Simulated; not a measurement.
# B4Mo2Si4C2, PBE: a self-consistent calculation at fixed positions

Program: an electronic-structure code (development build), plane waves with its own PAW datasets. The cell is a known structure type with other elements put in, then strained and with its atoms displaced. It was generated, and needn't be a real material.

## Input

Lengths are in Å, energies in eV and positions fractional. Keys for the starting density, mixing and convergence are left out.

```yaml
crystal:
  lattice:
    - [5.895466, 0.124967, 0.029446]
    - [0.124967, 5.639799, 0.035948]
    - [0.01769, 0.021596, 3.637605]
  atoms:
    - { symbol: B, position: [0.166485, 0.659387, 0.526449] }
    - { symbol: B, position: [0.309057, 0.181302, 0.473766] }
    - { symbol: B, position: [0.81554, 0.312261, 0.496648] }
    - { symbol: B, position: [0.698447, 0.819191, 0.482201] }
    - { symbol: Mo, position: [0.980343, 0.020301, 0.991427] }
    - { symbol: Mo, position: [0.477063, 0.491131, 0.997694] }
    - { symbol: Si, position: [0.357391, 0.905522, 0.005138] }
    - { symbol: Si, position: [0.127604, 0.353136, 0.046524] }
    - { symbol: Si, position: [0.623713, 0.096201, 0.010897] }
    - { symbol: Si, position: [0.848258, 0.629208, 0.965829] }
    - { symbol: C, position: [0.006921, 0.001966, 0.48549] }
    - { symbol: C, position: [0.491593, 0.485264, 0.482861] }
kpoints:
  mp_grid: { grid: [3, 3, 5], shift: [0.5, 0.0, 0.5] }
magnetization:
  spin_polarized: false
scf:
  occupations: { method: fermi_dirac }
  lower_state_search: "off"
hamiltonian:
  pseudopotentials: { kind: paw }
  xc: pbe
basis:
  ecutwfc: 420
```

## Result

- Free energy: -13556.2448 eV per cell, -1129.6871 eV per atom (its zero depends on the PAW datasets)
- Energy extrapolated to zero smearing: -13556.1431 eV per cell
- Valence electrons: 64
- k-points at the start of the run: 23
- Spin: not polarised

Electrons near each atom are the smooth valence density's integral over a sphere (radii in Å: B 1.15, Mo 1.40, Si 1.40, C 1.06). The spheres may overlap, only waves up to 11 Å⁻¹ are summed, and the values aren't ionic charges.

| Atom | Electrons |
|---|---|
| B 1 | 2.43 |
| B 2 | 2.67 |
| B 3 | 2.50 |
| B 4 | 2.56 |
| Mo 5 | 14.50 |
| Mo 6 | 14.17 |
| Si 7 | 4.20 |
| Si 8 | 4.55 |
| Si 9 | 4.55 |
| Si 10 | 3.98 |
| C 11 | 4.24 |
| C 12 | 4.23 |

Long-wave Fourier components of the smooth valence density, as its integral over the cell times exp(-iG·r), in electrons:

| h k l | d, Å | Re | Im |
|---|---|---|---|
| 1 0 0 | 5.891 | 0.38 | -0.37 |
| 0 1 0 | 5.636 | 0.79 | -2.93 |
| 1 1 0 | 4.163 | 19.6 | 2.07 |
| 1 -1 0 | 3.987 | 21.1 | 3.00 |
| 0 0 1 | 3.637 | 13.2 | -0.46 |
| 1 0 1 | 3.108 | -0.77 | 0.55 |
| 1 0 -1 | 3.082 | -0.06 | -0.64 |
| 0 1 1 | 3.073 | -0.15 | -1.22 |
| 0 1 -1 | 3.039 | 1.28 | -1.25 |
| 2 0 0 | 2.946 | 15.5 | 3.94 |
| 0 2 0 | 2.818 | 16.4 | -1.01 |
| 1 1 1 | 2.760 | 8.90 | 1.31 |
| 1 1 -1 | 2.718 | 9.09 | 0.24 |
| 1 -1 -1 | 2.690 | 8.58 | 2.69 |

This state isn't known to be the ground state.
